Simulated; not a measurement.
# Br4Zn8N4, PBE: a self-consistent calculation at fixed positions

Program: an electronic-structure code (development build), plane waves with its own PAW datasets. The cell is disordered. It was generated, and needn't be a real material.

## Input

Lengths are in Å, energies in eV and positions fractional. Keys for the starting density, mixing and convergence are left out.

```yaml
crystal:
  lattice:
    - [6.115954, 0.052328, -0.387713]
    - [0.450252, 7.484395, 0.459712]
    - [-0.343352, 0.088219, 7.137901]
  atoms:
    - { symbol: Br, position: [0.397063, 0.908632, 0.209673] }
    - { symbol: Br, position: [0.056628, 0.151941, 0.895368] }
    - { symbol: Br, position: [0.597195, 0.115325, 0.930398] }
    - { symbol: Br, position: [0.114317, 0.197688, 0.310607] }
    - { symbol: Zn, position: [0.862774, 0.88484, 0.339444] }
    - { symbol: Zn, position: [0.580505, 0.281207, 0.369431] }
    - { symbol: Zn, position: [0.915242, 0.791561, 0.961892] }
    - { symbol: Zn, position: [0.400279, 0.654852, 0.924229] }
    - { symbol: Zn, position: [0.121348, 0.46973, 0.656195] }
    - { symbol: Zn, position: [0.687431, 0.656218, 0.625199] }
    - { symbol: Zn, position: [0.193276, 0.573921, 0.26723] }
    - { symbol: Zn, position: [0.801599, 0.429971, 0.057078] }
    - { symbol: "N", position: [0.333169, 0.341307, 0.056851] }
    - { symbol: "N", position: [0.345552, 0.177985, 0.626665] }
    - { symbol: "N", position: [0.050794, 0.916339, 0.664522] }
    - { symbol: "N", position: [0.296774, 0.783273, 0.522694] }
kpoints:
  mp_grid: { grid: [3, 3, 3], shift: [0.0, 0.5, 0.0] }
magnetization:
  spin_polarized: false
scf:
  occupations: { method: fermi_dirac }
  lower_state_search: "off"
hamiltonian:
  pseudopotentials: { kind: paw }
  xc: pbe
basis:
  ecutwfc: 420
```

## Result

- Free energy: -39201.6825 eV per cell, -2450.1052 eV per atom (its zero depends on the PAW datasets)
- Energy extrapolated to zero smearing: -39201.5366 eV per cell
- Valence electrons: 144
- k-points at the start of the run: 14
- Spin: not polarised

Electrons near each atom are the smooth valence density's integral over a sphere (radii in Å: Br 1.40, Zn 1.40, N 1.02). The spheres may overlap, only waves up to 11 Å⁻¹ are summed, and the values aren't ionic charges.

| Atom | Electrons |
|---|---|
| Br 1 | 5.96 |
| Br 2 | 5.95 |
| Br 3 | 5.93 |
| Br 4 | 5.96 |
| Zn 5 | 10.84 |
| Zn 6 | 10.79 |
| Zn 7 | 10.89 |
| Zn 8 | 10.83 |
| Zn 9 | 10.78 |
| Zn 10 | 10.81 |
| Zn 11 | 10.89 |
| Zn 12 | 10.86 |
| N 13 | 4.30 |
| N 14 | 4.21 |
| N 15 | 4.22 |
| N 16 | 4.24 |

Long-wave Fourier components of the smooth valence density, as its integral over the cell times exp(-iG·r), in electrons:

| h k l | d, Å | Re | Im |
|---|---|---|---|
| 0 1 0 | 7.473 | -14.8 | 11.2 |
| 0 0 1 | 7.081 | 5.77 | -6.24 |
| 1 0 0 | 6.074 | 7.54 | -4.13 |
| 0 1 1 | 5.354 | -11.6 | -2.89 |
| 0 1 -1 | 4.950 | 4.38 | 4.81 |
| 1 0 -1 | 4.900 | -0.15 | 3.35 |
| 1 1 0 | 4.891 | -0.43 | 15.5 |
| 1 -1 0 | 4.554 | 6.96 | -1.55 |
| 1 0 1 | 4.367 | 3.44 | 6.31 |
| 1 1 -1 | 4.106 | -7.54 | 2.12 |
| 1 -1 -1 | 4.089 | -0.17 | -8.01 |
| 1 1 1 | 3.947 | 20.2 | -13.7 |
| 0 2 0 | 3.737 | -10.1 | 2.35 |
| 1 -1 1 | 3.615 | -7.66 | 10.7 |

This state isn't known to be the ground state.
